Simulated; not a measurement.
# Li2SnZn, r2SCAN: a self-consistent calculation at fixed positions

Program: an electronic-structure code (development build), plane waves with its own PAW datasets. The cell is strained, with displaced atoms. It was generated, and needn't be a real material.

## Input

Lengths are in Å, energies in eV and positions fractional. Keys for the starting density, mixing and convergence are left out.

```yaml
crystal:
  lattice:
    - [0.113356, 3.509299, 3.352436]
    - [3.197794, 0.174867, 3.290925]
    - [3.376171, 3.626164, -0.00351]
  atoms:
    - { symbol: Li, position: [0.229192, 0.272067, 0.231076] }
    - { symbol: Li, position: [0.696066, 0.779204, 0.771408] }
    - { symbol: Sn, position: [0.023612, 0.982916, 0.955343] }
    - { symbol: Zn, position: [0.462856, 0.477618, 0.57043] }
kpoints:
  mp_grid: { grid: [5, 5, 5], shift: [0.5, 0.0, 0.5] }
magnetization:
  spin_polarized: false
scf:
  occupations: { method: gaussian, width: 0.2502 }
  lower_state_search: "off"
hamiltonian:
  pseudopotentials: { kind: paw }
  xc: r2scan
basis:
  ecutwfc: 500
```

## Result

- Free energy: -9775.2837 eV per cell, -2443.8209 eV per atom (its zero depends on the PAW datasets)
- Energy extrapolated to zero smearing: -9775.2631 eV per cell
- Valence electrons: 32
- k-points at the start of the run: 63
- Spin: not polarised

Electrons near each atom are the smooth valence density's integral over a sphere (radii in Å: Li 1.40, Sn 1.40, Zn 1.40). The spheres may overlap, only waves up to 11 Å⁻¹ are summed, and the values aren't ionic charges.

| Atom | Electrons |
|---|---|
| Li 1 | 2.73 |
| Li 2 | 2.76 |
| Sn 3 | 12.26 |
| Zn 4 | 11.04 |

Long-wave Fourier components of the smooth valence density, as its integral over the cell times exp(-iG·r), in electrons:

| h k l | d, Å | Re | Im |
|---|---|---|---|
| 0 0 1 | 3.971 | 1.51 | 6.90 |
| 1 1 1 | 3.959 | -0.04 | 3.03 |
| 1 0 0 | 3.790 | 0.01 | -3.73 |
| 0 1 0 | 3.696 | 0.38 | -0.31 |
| 1 0 1 | 3.470 | 14.1 | -1.61 |
| 1 1 0 | 3.322 | 13.3 | 2.62 |
| 0 1 1 | 3.221 | 12.6 | 1.32 |
| 1 1 2 | 2.470 | 15.6 | -0.17 |
| 2 1 1 | 2.422 | 16.9 | 2.76 |
| 0 1 -1 | 2.378 | 15.5 | 2.44 |
| 1 0 -1 | 2.337 | 14.3 | 2.64 |
| 1 2 1 | 2.289 | 15.9 | 2.29 |
| 1 -1 0 | 2.264 | 15.7 | 0.33 |
| 2 1 2 | 2.130 | -1.03 | 3.93 |

This state isn't known to be the ground state.
